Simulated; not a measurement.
# Sn2PrNi2, PBE: a self-consistent calculation at fixed positions

Program: an electronic-structure code (development build), plane waves with its own PAW datasets. The cell is a slab in vacuum. It was generated, and needn't be a real material.

## Input

Lengths are in Å, energies in eV and positions fractional. Keys for the starting density, mixing and convergence are left out.

```yaml
crystal:
  lattice:
    - [8.345188, 0.0, 0.0]
    - [0.955308, -4.256788, 0.0]
    - [0.0, 0.0, 14.252407]
  atoms:
    - { symbol: Sn, position: [0.095412, 0.424175, 0.059335] }
    - { symbol: Sn, position: [0.4945, 0.732652, 0.107888] }
    - { symbol: Pr, position: [0.802137, 0.094132, 0.104048], spin: -2.0 }
    - { symbol: Ni, position: [0.207053, 0.886562, 0.147079], spin: 2.0 }
    - { symbol: Ni, position: [0.39958, 0.330201, 0.054603], spin: 2.0 }
  symmetry: { detect: false, time_reversal: true }
kpoints:
  mp_grid: { grid: [3, 4, 1], shift: [0.0, 0.0, 0.0] }
magnetization:
  spin_polarized: true
scf:
  occupations: { method: gaussian, width: 0.0887 }
  lower_state_search: "off"
hamiltonian:
  pseudopotentials: { kind: paw }
  xc: pbe
basis:
  ecutwfc: 420
```

## Result

- Free energy: -30659.2345 eV per cell, -6131.8469 eV per atom (its zero depends on the PAW datasets)
- Energy extrapolated to zero smearing: -30659.2109 eV per cell
- Valence electrons: 77
- k-points at the start of the run: 7
- Spin: collinear
- Total spin moment of the cell: about -3.0 μB

Electrons near each atom are the smooth valence density's integral over a sphere (radii in Å: Sn 1.40, Pr 1.40, Ni 1.38). The spheres may overlap, only waves up to 11 Å⁻¹ are summed, and the values aren't ionic charges. The spin moments are the program's own, from other spheres that don't overlap.

| Atom | Electrons | Spin moment, μB |
|---|---|---|
| Sn 1 | 12.30 | -0.01 |
| Sn 2 | 12.50 | -0.01 |
| Pr 3 | 10.40 | -2.48 |
| Ni 4 | 17.39 | -0.03 |
| Ni 5 | 17.66 | -0.05 |

Long-wave Fourier components of the smooth valence density, as its integral over the cell times exp(-iG·r), in electrons:

| h k l | d, Å | Re | Im |
|---|---|---|---|
| 0 0 1 | 14.252 | 60.5 | -41.1 |
| 1 0 0 | 8.143 | -8.01 | -24.0 |
| 0 0 2 | 7.126 | 23.2 | -58.4 |
| 1 0 1 | 7.070 | -20.8 | -15.2 |
| 1 0 -1 | 7.070 | 5.57 | -21.1 |
| 1 0 2 | 5.363 | -23.3 | 0.39 |
| 1 0 -2 | 5.363 | 11.2 | -11.5 |
| 0 0 3 | 4.751 | -10.2 | -47.6 |
| 0 1 0 | 4.257 | 0.45 | -2.36 |
| 1 1 0 | 4.165 | 8.39 | 2.61 |
| 1 0 3 | 4.103 | -14.4 | 12.1 |
| 1 0 -3 | 4.103 | 8.46 | -4.39 |
| 0 1 1 | 4.079 | 1.27 | -13.2 |
| 0 1 -1 | 4.079 | -9.55 | 0.15 |

This state isn't known to be the ground state. An open f shell has many self-consistent states, and a run often ends in a higher one.
